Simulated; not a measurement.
# TiB2, a composed functional: a self-consistent calculation at fixed positions

Program: an electronic-structure code (development build), plane waves with its own PAW datasets. The cell is strained, with displaced atoms. It was generated, and needn't be a real material.

## Input

Lengths are in Å, energies in eV and positions fractional. Keys for the starting density, mixing and convergence are left out.

```yaml
crystal:
  lattice:
    - [1.500166, 2.581101, -0.038214]
    - [-1.536036, 2.601811, -0.032033]
    - [-0.006602, -0.043323, 3.245817]
  atoms:
    - { symbol: Ti, position: [0.043043, 0.91957, 0.004894], spin: 1.0 }
    - { symbol: B, position: [0.298238, 0.307774, 0.506316] }
    - { symbol: B, position: [0.672818, 0.638448, 0.503142] }
kpoints:
  mp_grid: { grid: [4, 4, 3], shift: [0, 0, 0] }
magnetization:
  spin_polarized: true
scf:
  occupations: { method: fermi_dirac }
hamiltonian:
  pseudopotentials: { kind: paw }
  xc:
    exchange: pbe
    correlation: pbe
    exx: { coeff: 0.163, omega: 0.299 }
basis:
  ecutwfc: 420
```

## Result

The hybrid ran on the mesh above. Its free energy and density were then corrected to a 7×7×6 mesh, by adding the change that a PBE run showed between the two meshes.

- Free energy: -2814.2119 eV per cell, -938.0706 eV per atom (its zero depends on the PAW datasets)
- Valence electrons: 18
- k-points at the start of the run: 26
- Spin: collinear, with every site's spin moment under 0.01 μB

Electrons near each atom are the smooth valence density's integral over a sphere (radii in Å: Ti 1.40, B 1.15). The spheres may overlap, only waves up to 11 Å⁻¹ are summed, and the values aren't ionic charges.

| Atom | Electrons |
|---|---|
| Ti 1 | 11.46 |
| B 2 | 3.50 |
| B 3 | 3.50 |

Long-wave Fourier components of the smooth valence density, as its integral over the cell times exp(-iG·r), in electrons:

| h k l | d, Å | Re | Im |
|---|---|---|---|
| 0 0 1 | 3.245 | 4.60 | -0.14 |
| 0 1 0 | 2.635 | 4.49 | 2.96 |
| 1 0 0 | 2.604 | 5.32 | -1.81 |
| 1 1 0 | 2.591 | 4.87 | 1.13 |
| 0 1 -1 | 2.056 | 4.86 | 2.64 |
| 1 1 -1 | 2.052 | 5.49 | 1.52 |
| 1 0 -1 | 2.048 | 5.18 | -1.11 |
| 0 1 1 | 2.036 | 4.94 | 2.29 |
| 1 0 1 | 2.014 | 4.97 | -1.38 |
| 1 1 1 | 1.998 | 5.28 | 1.11 |
| 0 0 2 | 1.623 | 3.81 | -0.23 |
| 1 -1 0 | 1.518 | 2.24 | -2.11 |
| 1 2 0 | 1.510 | 2.33 | 2.06 |
| 2 1 0 | 1.492 | 2.96 | -0.07 |

This state isn't known to be the ground state.
